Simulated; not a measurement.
# Os4Si4La2, r2SCAN: a self-consistent calculation at fixed positions

Program: an electronic-structure code (development build), plane waves with its own PAW datasets. The cell is strained, with displaced atoms. It was generated, and needn't be a real material.

## Input

Lengths are in Å, energies in eV and positions fractional. Keys for the starting density, mixing and convergence are left out.

```yaml
crystal:
  lattice:
    - [-2.109851, 2.132517, 5.05332]
    - [4.269697, 0.008975, 0.017122]
    - [2.127801, 6.370164, -5.034396]
  atoms:
    - { symbol: Os, position: [0.123843, 0.243417, 0.621757] }
    - { symbol: Os, position: [0.634653, 0.265044, 0.124345] }
    - { symbol: Os, position: [0.371176, 0.797517, 0.859546] }
    - { symbol: Os, position: [0.827528, 0.813228, 0.357257] }
    - { symbol: Si, position: [0.062345, 0.373362, 0.325434] }
    - { symbol: Si, position: [0.586035, 0.399463, 0.83926] }
    - { symbol: Si, position: [0.418427, 0.622875, 0.207748] }
    - { symbol: Si, position: [0.96263, 0.68042, 0.694865] }
    - { symbol: La, position: [0.018104, 0.962987, 0.991814] }
    - { symbol: La, position: [0.474682, 0.007533, 0.508339] }
kpoints:
  mp_grid: { grid: [4, 5, 3], shift: [0.5, 0.5, 0.5] }
magnetization:
  spin_polarized: false
scf:
  occupations: { method: fermi_dirac }
  lower_state_search: "off"
hamiltonian:
  pseudopotentials: { kind: paw }
  xc: r2scan
basis:
  ecutwfc: 500
```

## Result

- Free energy: -60680.6704 eV per cell, -6068.0670 eV per atom (its zero depends on the PAW datasets)
- Energy extrapolated to zero smearing: -60680.5751 eV per cell
- Valence electrons: 102
- k-points at the start of the run: 30
- Spin: not polarised

Electrons near each atom are the smooth valence density's integral over a sphere (radii in Å: Os 1.40, Si 1.40, La 1.40). The spheres may overlap, only waves up to 11 Å⁻¹ are summed, and the values aren't ionic charges.

| Atom | Electrons |
|---|---|
| Os 1 | 15.10 |
| Os 2 | 15.02 |
| Os 3 | 15.07 |
| Os 4 | 15.07 |
| Si 5 | 4.03 |
| Si 6 | 3.94 |
| Si 7 | 3.83 |
| Si 8 | 4.04 |
| La 9 | 8.28 |
| La 10 | 8.24 |

Long-wave Fourier components of the smooth valence density, as its integral over the cell times exp(-iG·r), in electrons:

| h k l | d, Å | Re | Im |
|---|---|---|---|
| 0 0 1 | 7.826 | 0.00 | 0.45 |
| 1 0 0 | 5.295 | -1.77 | 0.32 |
| 1 0 -1 | 5.057 | -37.3 | -0.03 |
| 0 1 0 | 3.945 | 13.7 | 0.37 |
| 1 0 1 | 3.925 | 12.4 | 2.14 |
| 1 -1 -1 | 3.922 | -3.80 | -4.02 |
| 0 0 2 | 3.913 | 2.41 | 0.59 |
| 0 1 1 | 3.762 | -3.07 | 3.13 |
| 1 -1 0 | 3.740 | 1.65 | 0.35 |
| 1 0 -2 | 3.647 | 1.92 | 0.35 |
| 0 1 -1 | 3.324 | -1.12 | 0.58 |
| 1 -1 -2 | 3.312 | 3.62 | -4.77 |
| 0 1 2 | 3.019 | -24.7 | 1.74 |
| 1 -1 1 | 3.006 | -20.8 | -11.5 |

This state isn't known to be the ground state.
